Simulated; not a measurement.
# Si7GeSr4, a composed functional: a self-consistent calculation at fixed positions

Program: an electronic-structure code (development build), plane waves with its own PAW datasets. The cell is a crystal's, with a point defect. It was generated, and needn't be a real material.

## Input

Lengths are in Å, energies in eV and positions fractional. Keys for the starting density, mixing and convergence are left out.

```yaml
crystal:
  lattice:
    - [6.467412, 0.038447, 0.090724]
    - [0.038447, 6.558268, 0.292462]
    - [0.090724, 0.292462, 6.530793]
  atoms:
    - { symbol: Si, position: [0.815599, 0.803926, 0.822665] }
    - { symbol: Si, position: [0.915668, 0.076042, 0.58608] }
    - { symbol: Si, position: [0.658144, 0.174563, 0.329494] }
    - { symbol: Si, position: [0.574962, 0.938706, 0.027024] }
    - { symbol: Si, position: [0.315214, 0.662116, 0.170383] }
    - { symbol: Si, position: [0.424663, 0.397274, 0.419501] }
    - { symbol: Si, position: [0.202972, 0.314178, 0.660679] }
    - { symbol: Ge, position: [0.059497, 0.550182, 0.874129] }
    - { symbol: Sr, position: [0.139076, 0.11456, 0.110084] }
    - { symbol: Sr, position: [0.605304, 0.383894, 0.883972] }
    - { symbol: Sr, position: [0.349157, 0.88832, 0.636518] }
    - { symbol: Sr, position: [0.88348, 0.643312, 0.356817] }
kpoints:
  mp_grid: { grid: [3, 3, 3], shift: [0.0, 0.5, 0.0] }
magnetization:
  spin_polarized: false
scf:
  occupations: { method: fermi_dirac }
  lower_state_search: "off"
hamiltonian:
  pseudopotentials: { kind: paw }
  xc: { exchange: r2scan, correlation: pbesol }
basis:
  ecutwfc: 500
```

## Result

- Free energy: -23048.9013 eV per cell, -1920.7418 eV per atom (its zero depends on the PAW datasets)
- Energy extrapolated to zero smearing: -23048.8781 eV per cell
- Valence electrons: 82
- k-points at the start of the run: 14
- Spin: not polarised

Electrons near each atom are the smooth valence density's integral over a sphere (radii in Å: Si 1.40, Ge 1.40, Sr 1.40). The spheres may overlap, only waves up to 11 Å⁻¹ are summed, and the values aren't ionic charges.

| Atom | Electrons |
|---|---|
| Si 1 | 3.66 |
| Si 2 | 3.43 |
| Si 3 | 3.47 |
| Si 4 | 3.42 |
| Si 5 | 3.32 |
| Si 6 | 3.78 |
| Si 7 | 3.67 |
| Ge 8 | 13.25 |
| Sr 9 | 8.07 |
| Sr 10 | 8.11 |
| Sr 11 | 8.11 |
| Sr 12 | 8.03 |

Long-wave Fourier components of the smooth valence density, as its integral over the cell times exp(-iG·r), in electrons:

| h k l | d, Å | Re | Im |
|---|---|---|---|
| 0 1 0 | 6.538 | -8.17 | 2.59 |
| 0 0 1 | 6.510 | 8.32 | 8.67 |
| 1 0 0 | 6.465 | 8.33 | -5.88 |
| 0 1 1 | 4.833 | -8.66 | -8.85 |
| 1 0 1 | 4.651 | 8.22 | -1.67 |
| 1 1 0 | 4.620 | -8.05 | 2.26 |
| 1 -1 0 | 4.575 | -7.53 | -9.04 |
| 1 0 -1 | 4.526 | 1.22 | -2.22 |
| 0 1 -1 | 4.421 | -5.03 | 2.31 |
| 1 1 1 | 3.923 | -4.52 | 0.40 |
| 1 -1 -1 | 3.821 | -1.30 | 10.4 |
| 1 -1 1 | 3.669 | -3.50 | -9.36 |
| 1 1 -1 | 3.629 | 0.83 | 3.99 |
| 0 2 0 | 3.269 | 7.80 | -5.18 |

This state isn't known to be the ground state.
